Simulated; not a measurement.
# Dy2H10, PBE: a self-consistent calculation at fixed positions

Program: an electronic-structure code (development build), plane waves with its own PAW datasets. The cell is a known structure type with other elements put in, at an estimated volume. It was generated, and needn't be a real material.

## Input

Lengths are in Å, energies in eV and positions fractional. Keys for the starting density, mixing and convergence are left out.

```yaml
crystal:
  lattice:
    - [3.01587812, 3.01587812, 2.06826904]
    - [3.01587812, -3.01587812, 2.06826803]
    - [-3.01587812, -3.01587812, 6.2048051]
  atoms:
    - { symbol: Dy, position: [0.0, 0.0, 0.0], spin: 5.0 }
    - { symbol: Dy, position: [0.5, 0.0, 0.5], spin: 5.0 }
    - { symbol: H, position: [0.2555, 0.172, 0.8575] }
    - { symbol: H, position: [0.7555, 0.172, 0.3575] }
    - { symbol: H, position: [0.2285, 0.602, 0.0565] }
    - { symbol: H, position: [0.7285, 0.602, 0.5565] }
    - { symbol: H, position: [0.2445, 0.828, 0.6425] }
    - { symbol: H, position: [0.7445, 0.828, 0.1425] }
    - { symbol: H, position: [0.2715, 0.398, 0.4435] }
    - { symbol: H, position: [0.7715, 0.398, 0.9435] }
    - { symbol: H, position: [0.25, 0.0, 0.25] }
    - { symbol: H, position: [0.75, 0.0, 0.75] }
kpoints:
  mp_grid: { grid: [4, 4, 3], shift: [0.0, 0.0, 0.5] }
magnetization:
  spin_polarized: true
scf:
  occupations: { method: fermi_dirac }
hamiltonian:
  pseudopotentials: { kind: paw }
  xc: pbe
basis:
  ecutwfc: 420
```

## Result

- Free energy: -21360.3526 eV per cell, -1780.0294 eV per atom (its zero depends on the PAW datasets)
- Energy extrapolated to zero smearing: -21360.2689 eV per cell
- Valence electrons: 50
- k-points at the start of the run: 26
- Spin: collinear
- Total spin moment of the cell: about 9.4 μB

Electrons near each atom are the smooth valence density's integral over a sphere (radii in Å: Dy 1.40, H 0.66). The spheres may overlap, only waves up to 11 Å⁻¹ are summed, and the values aren't ionic charges. The spin moments are the program's own, from other spheres that don't overlap.

| Atom | Electrons | Spin moment, μB |
|---|---|---|
| Dy 1 | 18.04 | 4.62 |
| Dy 2 | 18.04 | 4.62 |
| H 3 | 0.62 | -0.05 |
| H 4 | 0.62 | -0.05 |
| H 5 | 0.62 | -0.04 |
| H 6 | 0.62 | -0.04 |
| H 7 | 0.62 | -0.05 |
| H 8 | 0.62 | -0.05 |
| H 9 | 0.62 | -0.04 |
| H 10 | 0.62 | -0.04 |
| H 11 | 0.68 | -0.01 |
| H 12 | 0.68 | -0.01 |

Long-wave Fourier components of the smooth valence density, as its integral over the cell times exp(-iG·r), in electrons:

| h k l | d, Å | Re | Im |
|---|---|---|---|
| 0 1 0 | 4.265 | 31.1 | 0.00 |
| 1 0 -1 | 4.265 | 31.1 | 0.00 |
| 1 0 1 | 3.411 | 27.2 | 0.00 |
| 0 0 2 | 3.411 | 27.2 | 0.00 |
| 1 1 1 | 3.411 | 27.2 | 0.00 |
| 0 1 2 | 3.411 | 27.2 | 0.00 |
| 1 -1 -1 | 3.016 | 24.5 | 0.00 |
| 1 1 -1 | 3.016 | 24.6 | 0.00 |
| 2 0 0 | 2.260 | 14.4 | 0.00 |
| 1 -1 1 | 2.260 | 19.5 | 0.00 |
| 0 1 -2 | 2.260 | 14.4 | 0.00 |
| 2 1 0 | 2.260 | 19.5 | 0.00 |
| 1 0 -3 | 2.260 | 19.5 | 0.00 |
| 1 2 1 | 2.260 | 14.4 | 0.00 |

This state isn't known to be the ground state. An open f shell has many self-consistent states, and a run often ends in a higher one.
